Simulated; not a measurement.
# LaCoO3, HSE06: a self-consistent calculation at fixed positions

Program: an electronic-structure code (development build), plane waves with its own PAW datasets. The cell is strained, with displaced atoms. It was generated, and needn't be a real material.

## Input

Lengths are in Å, energies in eV and positions fractional. Keys for the starting density, mixing and convergence are left out.

```yaml
crystal:
  lattice:
    - [3.879371, -0.011657, 0.055078]
    - [-0.011657, 3.913176, 0.003443]
    - [0.055078, 0.003443, 3.854178]
  atoms:
    - { symbol: La, position: [0.986839, 0.958321, 0.011324] }
    - { symbol: Co, position: [0.590534, 0.463243, 0.4867], spin: 3.0 }
    - { symbol: O, position: [0.485448, 0.432571, 0.977501] }
    - { symbol: O, position: [0.976273, 0.495727, 0.427361] }
    - { symbol: O, position: [0.562005, 0.937884, 0.510179] }
kpoints:
  mp_grid: { grid: [5, 5, 5], shift: [0, 0, 0] }
magnetization:
  spin_polarized: true
scf:
  occupations: { method: fermi_dirac }
hamiltonian:
  pseudopotentials: { kind: paw }
  xc: hse06
basis:
  ecutwfc: 420
```

## Result

- Free energy: -13082.5593 eV per cell, -2616.5119 eV per atom (its zero depends on the PAW datasets)
- Energy extrapolated to zero smearing: -13082.5593 eV per cell
- Valence electrons: 46
- k-points at the start of the run: 63
- Spin: collinear
- Total spin moment of the cell: about 0.0 μB

Electrons near each atom are the smooth valence density's integral over a sphere (radii in Å: La 1.40, Co 1.39, O 0.95). The spheres may overlap, only waves up to 11 Å⁻¹ are summed, and the values aren't ionic charges. The spin moments are the program's own, from other spheres that don't overlap.

| Atom | Electrons | Spin moment, μB |
|---|---|---|
| La 1 | 8.12 | 0.00 |
| Co 2 | 18.64 | -0.01 |
| O 3 | 5.71 | -0.01 |
| O 4 | 6.02 | 0.02 |
| O 5 | 5.74 | 0.00 |

Long-wave Fourier components of the smooth valence density, as its integral over the cell times exp(-iG·r), in electrons:

| h k l | d, Å | Re | Im |
|---|---|---|---|
| 0 1 0 | 3.913 | -13.0 | -1.96 |
| 1 0 0 | 3.878 | -10.8 | 10.2 |
| 0 0 1 | 3.853 | -12.7 | -2.78 |
| 1 0 1 | 2.773 | 10.1 | -10.9 |
| 1 -1 0 | 2.763 | 8.38 | -8.06 |
| 0 1 1 | 2.748 | 10.7 | 2.63 |
| 1 1 0 | 2.746 | 9.61 | -1.45 |
| 0 1 -1 | 2.743 | 10.9 | -2.03 |
| 1 0 -1 | 2.695 | 8.30 | -6.50 |
| 1 -1 1 | 2.266 | 3.02 | 5.03 |
| 1 1 1 | 2.259 | 1.11 | 7.33 |
| 1 -1 -1 | 2.225 | 4.51 | 2.81 |
| 1 1 -1 | 2.214 | 2.43 | 5.61 |
| 0 2 0 | 1.957 | 16.4 | 9.19 |

This state isn't known to be the ground state. A hybrid can settle in a wrong state on a partly filled d or f shell, so these values are doubtful.
